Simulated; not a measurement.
# LiGeIn, revPBE: a self-consistent calculation at fixed positions

Program: an electronic-structure code (development build), plane waves with its own PAW datasets. The cell is a known structure type with other elements put in, at an estimated volume. It was generated, and needn't be a real material.

## Input

Lengths are in Å, energies in eV and positions fractional. Keys for the starting density, mixing and convergence are left out.

```yaml
crystal:
  lattice:
    - [0.0, 3.235973, 3.235973]
    - [3.235973, 0.0, 3.235973]
    - [3.235973, 3.235973, 0.0]
  atoms:
    - { symbol: Li, position: [0.5, 0.5, 0.5] }
    - { symbol: Ge, position: [0.0, 0.0, 0.0] }
    - { symbol: In, position: [0.25, 0.25, 0.25] }
kpoints:
  mp_grid: { grid: [5, 5, 5], shift: [0.0, 0.0, 0.0] }
magnetization:
  spin_polarized: false
scf:
  occupations: { method: tetrahedron }
  lower_state_search: "off"
hamiltonian:
  pseudopotentials: { kind: paw }
  xc: revpbe
basis:
  ecutwfc: 420
```

## Result

- Free energy: -10108.4052 eV per cell, -3369.4684 eV per atom (its zero depends on the PAW datasets)
- Valence electrons: 30
- k-points at the start of the run: 10
- Spin: not polarised

Electrons near each atom are the smooth valence density's integral over a sphere (radii in Å: Li 1.40, Ge 1.40, In 1.40). The spheres may overlap, only waves up to 11 Å⁻¹ are summed, and the values aren't ionic charges.

| Atom | Electrons |
|---|---|
| Li 1 | 2.60 |
| Ge 2 | 12.76 |
| In 3 | 11.56 |

Long-wave Fourier components of the smooth valence density, as its integral over the cell times exp(-iG·r), in electrons:

| h k l | d, Å | Re | Im |
|---|---|---|---|
| 0 0 1 | 3.737 | 8.82 | -8.93 |
| 0 1 0 | 3.737 | 8.82 | -8.93 |
| 1 0 0 | 3.737 | 8.82 | -8.93 |
| 1 1 1 | 3.737 | 8.82 | 8.93 |
| 0 1 1 | 3.236 | 3.90 | 0.00 |
| 1 0 1 | 3.236 | 3.90 | 0.00 |
| 1 1 0 | 3.236 | 3.90 | 0.00 |
| 0 1 -1 | 2.288 | 15.3 | 0.00 |
| 1 0 -1 | 2.288 | 15.3 | 0.00 |
| 1 1 2 | 2.288 | 15.3 | 0.00 |
| 1 -1 0 | 2.288 | 15.3 | 0.00 |
| 1 2 1 | 2.288 | 15.3 | 0.00 |
| 2 1 1 | 2.288 | 15.3 | 0.00 |
| 0 1 2 | 1.951 | 5.61 | 4.51 |

This state isn't known to be the ground state.
